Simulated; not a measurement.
# K4Ag2As2, PBE: a self-consistent calculation at fixed positions

Program: an electronic-structure code (development build), plane waves with its own PAW datasets. The cell is strained, with displaced atoms. It was generated, and needn't be a real material.

## Input

Lengths are in Å, energies in eV and positions fractional. Keys for the starting density, mixing and convergence are left out.

```yaml
crystal:
  lattice:
    - [4.846215, 3.984439, 0.068102]
    - [4.92971, -4.090073, -0.036991]
    - [-0.018691, -0.079882, -6.099637]
  atoms:
    - { symbol: K, position: [0.690236, 0.984774, 0.753687] }
    - { symbol: K, position: [0.297387, 0.030722, 0.26721] }
    - { symbol: K, position: [0.975225, 0.682195, 0.254308] }
    - { symbol: K, position: [0.016884, 0.31153, 0.754609] }
    - { symbol: Ag, position: [0.488895, 0.504051, 0.998645] }
    - { symbol: Ag, position: [0.487573, 0.506068, 0.498789] }
    - { symbol: As, position: [0.236985, 0.760223, 0.764094] }
    - { symbol: As, position: [0.772476, 0.24734, 0.265625] }
kpoints:
  mp_grid: { grid: [3, 3, 3], shift: [0.5, 0.0, 0.5] }
magnetization:
  spin_polarized: false
scf:
  occupations: { method: fermi_dirac }
  lower_state_search: "off"
hamiltonian:
  pseudopotentials: { kind: paw }
  xc: pbe
basis:
  ecutwfc: 420
```

## Result

- Free energy: -31047.6004 eV per cell, -3880.9500 eV per atom (its zero depends on the PAW datasets)
- Energy extrapolated to zero smearing: -31047.6002 eV per cell
- Valence electrons: 104
- k-points at the start of the run: 14
- Spin: not polarised

Electrons near each atom are the smooth valence density's integral over a sphere (radii in Å: K 1.40, Ag 1.40, As 1.40). The spheres may overlap, only waves up to 11 Å⁻¹ are summed, and the values aren't ionic charges.

| Atom | Electrons |
|---|---|
| K 1 | 7.84 |
| K 2 | 7.85 |
| K 3 | 7.85 |
| K 4 | 7.85 |
| Ag 5 | 18.07 |
| Ag 6 | 18.03 |
| As 7 | 14.05 |
| As 8 | 13.99 |

Long-wave Fourier components of the smooth valence density, as the integral over the cell of the density times exp(-iG·r), in electrons:

| h k l | d, Å | Re | Im |
|---|---|---|---|
| 0 1 0 | 6.290 | -24.3 | 0.21 |
| 1 0 0 | 6.160 | -21.1 | -2.42 |
| 0 0 1 | 6.098 | -0.76 | 0.05 |
| 1 1 0 | 4.887 | 44.4 | -0.25 |
| 0 1 1 | 4.414 | -15.1 | 2.87 |
| 1 0 -1 | 4.387 | -13.9 | -0.21 |
| 0 1 -1 | 4.343 | 14.0 | 0.98 |
| 1 0 1 | 4.282 | 13.9 | -2.56 |
| 1 -1 0 | 4.035 | 0.21 | 3.09 |
| 1 1 -1 | 3.826 | 2.07 | -0.03 |
| 1 1 1 | 3.801 | -1.82 | 1.29 |
| 1 -1 -1 | 3.407 | 18.4 | 1.45 |
| 1 -1 1 | 3.325 | -17.8 | -0.59 |
| 0 2 0 | 3.145 | 8.24 | -1.93 |

This state isn't known to be the ground state.
